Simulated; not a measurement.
# Bi2O9SrTa2, PBE: a self-consistent calculation at fixed positions

Program: an electronic-structure code (development build), plane waves with its own PAW datasets. The cell is strained, with displaced atoms. It was generated, and needn't be a real material.

## Input

Lengths are in Å, energies in eV and positions fractional. Keys for the starting density, mixing and convergence are left out.

```yaml
crystal:
  lattice:
    - [-1.801958, 2.23186948, 13.06618211]
    - [2.15845649, -1.6744438, 13.03479873]
    - [1.78373294, 1.65621874, -12.97911622]
  atoms:
    - { symbol: Bi, position: [0.15739744, 0.20559496, 0.97017699] }
    - { symbol: Bi, position: [0.79061578, 0.77971719, 0.9763675] }
    - { symbol: O, position: [0.48747731, 0.52602881, 0.01614994] }
    - { symbol: O, position: [0.35880379, 0.32654294, 0.98263484] }
    - { symbol: O, position: [0.62970976, 0.61644731, 0.93862035] }
    - { symbol: Sr, position: [0.96741969, 0.97499602, 0.94308933] }
    - { symbol: O, position: [0.73934348, 0.23597263, 0.47651407] }
    - { symbol: O, position: [0.26018183, 0.71846396, 0.48145372] }
    - { symbol: O, position: [0.60219245, 0.07024178, 0.5192247] }
    - { symbol: O, position: [0.07237325, 0.58323318, 0.50940302] }
    - { symbol: O, position: [0.41474288, 0.91806858, 0.48539839] }
    - { symbol: O, position: [0.93191543, 0.40012464, 0.48714001] }
    - { symbol: Ta, position: [0.40126428, 0.42584326, 0.99514055] }
    - { symbol: Ta, position: [0.61907906, 0.61714293, 0.06538582] }
kpoints:
  mp_grid: { grid: [5, 5, 6], shift: [0.5, 0.5, 0.5] }
magnetization:
  spin_polarized: false
scf:
  occupations: { method: methfessel_paxton, width: 0.1698 }
  lower_state_search: "off"
hamiltonian:
  pseudopotentials: { kind: paw }
  xc: pbe
basis:
  ecutwfc: 420
```

## Result

- Free energy: -53317.4140 eV per cell, -3808.3867 eV per atom (its zero depends on the PAW datasets)
- Energy extrapolated to zero smearing: -53317.4141 eV per cell
- Valence electrons: 120
- k-points at the start of the run: 75
- Spin: not polarised

Electrons near each atom are the smooth valence density's integral over a sphere (radii in Å: Bi 1.40, O 0.95, Sr 1.40, Ta 1.40). The spheres may overlap, only waves up to 11 Å⁻¹ are summed, and the values aren't ionic charges.

| Atom | Electrons |
|---|---|
| Bi 1 | 12.49 |
| Bi 2 | 12.52 |
| O 3 | 5.69 |
| O 4 | 5.85 |
| O 5 | 5.74 |
| Sr 6 | 8.07 |
| O 7 | 5.63 |
| O 8 | 5.62 |
| O 9 | 5.83 |
| O 10 | 5.84 |
| O 11 | 5.81 |
| O 12 | 5.85 |
| Ta 13 | 12.66 |
| Ta 14 | 12.40 |

Long-wave Fourier components of the smooth valence density, as the integral over the cell of the density times exp(-iG·r), in electrons:

| h k l | d, Å | Re | Im |
|---|---|---|---|
| 1 1 -1 | 13.037 | 2.50 | -0.71 |
| 2 2 -2 | 6.519 | 4.78 | 1.84 |
| 3 3 -3 | 4.346 | -21.3 | -0.41 |
| 0 1 0 | 3.913 | -14.4 | 2.53 |
| 1 0 -1 | 3.881 | -11.7 | -2.79 |
| 1 0 0 | 3.868 | -10.8 | 2.97 |
| 0 1 -1 | 3.818 | -15.2 | -1.97 |
| 1 2 -1 | 3.628 | -1.12 | 1.72 |
| 2 1 -1 | 3.607 | -0.87 | -2.65 |
| 2 1 -2 | 3.552 | -7.96 | -4.80 |
| 1 2 -2 | 3.490 | -7.16 | -0.91 |
| 4 4 -4 | 3.259 | -12.9 | -2.31 |
| 2 3 -2 | 3.188 | 28.8 | 2.15 |
| 3 2 -2 | 3.183 | 30.2 | 2.71 |

This state isn't known to be the ground state.
